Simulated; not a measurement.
# Br6La6B2P2, RPBE: a self-consistent calculation at fixed positions

Program: an electronic-structure code (development build), plane waves with its own PAW datasets. The cell is a known structure type with other elements put in, then strained and with its atoms displaced. It was generated, and needn't be a real material.

## Input

Lengths are in Å, energies in eV and positions fractional. Keys for the starting density, mixing and convergence are left out.

```yaml
crystal:
  lattice:
    - [8.621273, 0.083314, 0.214439]
    - [0.039427, 4.067997, -0.046323]
    - [-1.943869, -0.154354, 11.319279]
  atoms:
    - { symbol: Br, position: [0.645297, 0.748976, 0.59117] }
    - { symbol: Br, position: [0.353833, 0.246789, 0.405126] }
    - { symbol: La, position: [0.281903, 0.757513, 0.598295] }
    - { symbol: La, position: [0.718033, 0.251, 0.401566] }
    - { symbol: Br, position: [0.089432, 0.250158, 0.123395] }
    - { symbol: Br, position: [0.910125, 0.757223, 0.872746] }
    - { symbol: La, position: [0.610585, 0.251256, 0.8095] }
    - { symbol: La, position: [0.387505, 0.755991, 0.194029] }
    - { symbol: Br, position: [0.024765, 0.249448, 0.633058] }
    - { symbol: Br, position: [0.97907, 0.753707, 0.36589] }
    - { symbol: La, position: [0.202689, 0.248774, 0.885836] }
    - { symbol: La, position: [0.79312, 0.751903, 0.110116] }
    - { symbol: B, position: [0.531154, 0.258498, 0.040396] }
    - { symbol: B, position: [0.472523, 0.759357, 0.960933] }
    - { symbol: P, position: [0.388187, 0.753513, 0.814012] }
    - { symbol: P, position: [0.609091, 0.244144, 0.182983] }
kpoints:
  mp_grid: { grid: [2, 5, 2], shift: [0.5, 0.5, 0.5] }
magnetization:
  spin_polarized: false
scf:
  occupations: { method: fermi_dirac, width: 0.1094 }
  lower_state_search: "off"
hamiltonian:
  pseudopotentials: { kind: paw }
  xc: rpbe
basis:
  ecutwfc: 420
```

## Result

- Free energy: -56147.0025 eV per cell, -3509.1877 eV per atom (its zero depends on the PAW datasets)
- Energy extrapolated to zero smearing: -56146.8741 eV per cell
- Valence electrons: 124
- k-points at the start of the run: 10
- Spin: not polarised

Electrons near each atom are the smooth valence density's integral over a sphere (radii in Å: Br 1.40, La 1.40, B 1.15, P 1.39). The spheres may overlap, only waves up to 11 Å⁻¹ are summed, and the values aren't ionic charges.

| Atom | Electrons |
|---|---|
| Br 1 | 6.17 |
| Br 2 | 6.17 |
| La 3 | 8.33 |
| La 4 | 8.31 |
| Br 5 | 6.16 |
| Br 6 | 6.17 |
| La 7 | 8.30 |
| La 8 | 8.29 |
| Br 9 | 6.16 |
| Br 10 | 6.14 |
| La 11 | 8.29 |
| La 12 | 8.29 |
| B 13 | 2.97 |
| B 14 | 2.88 |
| P 15 | 5.38 |
| P 16 | 5.44 |

Long-wave Fourier components of the smooth valence density, as its integral over the cell times exp(-iG·r), in electrons:

| h k l | d, Å | Re | Im |
|---|---|---|---|
| 0 0 1 | 11.362 | 5.00 | 0.07 |
| 1 0 0 | 8.532 | -10.0 | -0.17 |
| 1 0 -1 | 7.351 | -8.10 | 0.07 |
| 1 0 1 | 6.394 | 6.35 | 0.66 |
| 0 0 2 | 5.681 | -2.17 | 0.29 |
| 1 0 -2 | 5.079 | 6.04 | 0.65 |
| 1 0 2 | 4.442 | 2.32 | 0.72 |
| 2 0 0 | 4.266 | -4.87 | -0.57 |
| 2 0 -1 | 4.198 | -2.73 | -0.30 |
| 0 1 0 | 4.067 | 1.13 | -0.01 |
| 0 1 -1 | 3.858 | -1.05 | -0.14 |
| 2 0 1 | 3.817 | 11.5 | -0.21 |
| 0 1 1 | 3.800 | 1.12 | -0.23 |
| 0 0 3 | 3.787 | -12.4 | -0.16 |

This state isn't known to be the ground state.
